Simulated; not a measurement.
# As2Pd2Sr, a composed functional: a self-consistent calculation at fixed positions

Program: an electronic-structure code (development build), plane waves with its own PAW datasets. The cell is a known structure type with other elements put in, then strained and with its atoms displaced. It was generated, and needn't be a real material.

## Input

Lengths are in Å, energies in eV and positions fractional. Keys for the starting density, mixing and convergence are left out.

```yaml
crystal:
  lattice:
    - [0.001022, 4.445766, -0.000272]
    - [4.449384, 0.001022, -0.000368]
    - [2.225624, 2.223706, -5.094045]
  atoms:
    - { symbol: As, position: [0.377868, 0.377173, 0.227636] }
    - { symbol: As, position: [0.607506, 0.604581, 0.770476] }
    - { symbol: Pd, position: [0.750054, 0.265219, 0.501102] }
    - { symbol: Pd, position: [0.236994, 0.74596, 0.507823] }
    - { symbol: Sr, position: [0.00513, 0.013317, 0.982217] }
kpoints:
  mp_grid: { grid: [5, 5, 4], shift: [0.5, 0.5, 0.5] }
magnetization:
  spin_polarized: false
scf:
  occupations: { method: fermi_dirac }
  lower_state_search: "off"
hamiltonian:
  pseudopotentials: { kind: paw }
  xc: { exchange: { rpbe: 0.26, rpw86: 0.74 }, correlation: lyp }
basis:
  ecutwfc: 420
```

## Result

- Free energy: -27349.5475 eV per cell, -5469.9095 eV per atom (its zero depends on the PAW datasets)
- Energy extrapolated to zero smearing: -27349.5091 eV per cell
- Valence electrons: 76
- k-points at the start of the run: 50
- Spin: not polarised

Electrons near each atom are the smooth valence density's integral over a sphere (radii in Å: As 1.40, Pd 1.40, Sr 1.40). The spheres may overlap, only waves up to 11 Å⁻¹ are summed, and the values aren't ionic charges.

| Atom | Electrons |
|---|---|
| As 1 | 14.27 |
| As 2 | 14.32 |
| Pd 3 | 17.35 |
| Pd 4 | 17.35 |
| Sr 5 | 8.07 |

Long-wave Fourier components of the smooth valence density, as its integral over the cell times exp(-iG·r), in electrons:

| h k l | d, Å | Re | Im |
|---|---|---|---|
| 0 0 1 | 5.094 | -20.1 | 1.70 |
| 0 1 1 | 4.078 | -10.4 | -1.01 |
| 0 1 0 | 4.077 | -13.4 | -1.49 |
| 1 0 1 | 4.075 | -12.2 | -0.43 |
| 1 0 0 | 4.074 | -10.4 | -0.98 |
| 1 1 1 | 3.146 | 1.30 | 2.80 |
| 1 -1 0 | 3.144 | 1.41 | -1.83 |
| 0 1 2 | 2.700 | 13.9 | 1.30 |
| 0 1 -1 | 2.699 | 15.9 | -0.28 |
| 1 0 2 | 2.699 | 14.1 | 1.35 |
| 1 0 -1 | 2.699 | 13.0 | -0.26 |
| 1 1 2 | 2.677 | 27.6 | -0.37 |
| 1 1 0 | 2.676 | 27.5 | -0.08 |
| 1 -1 -1 | 2.676 | 27.4 | 1.93 |

This state isn't known to be the ground state.
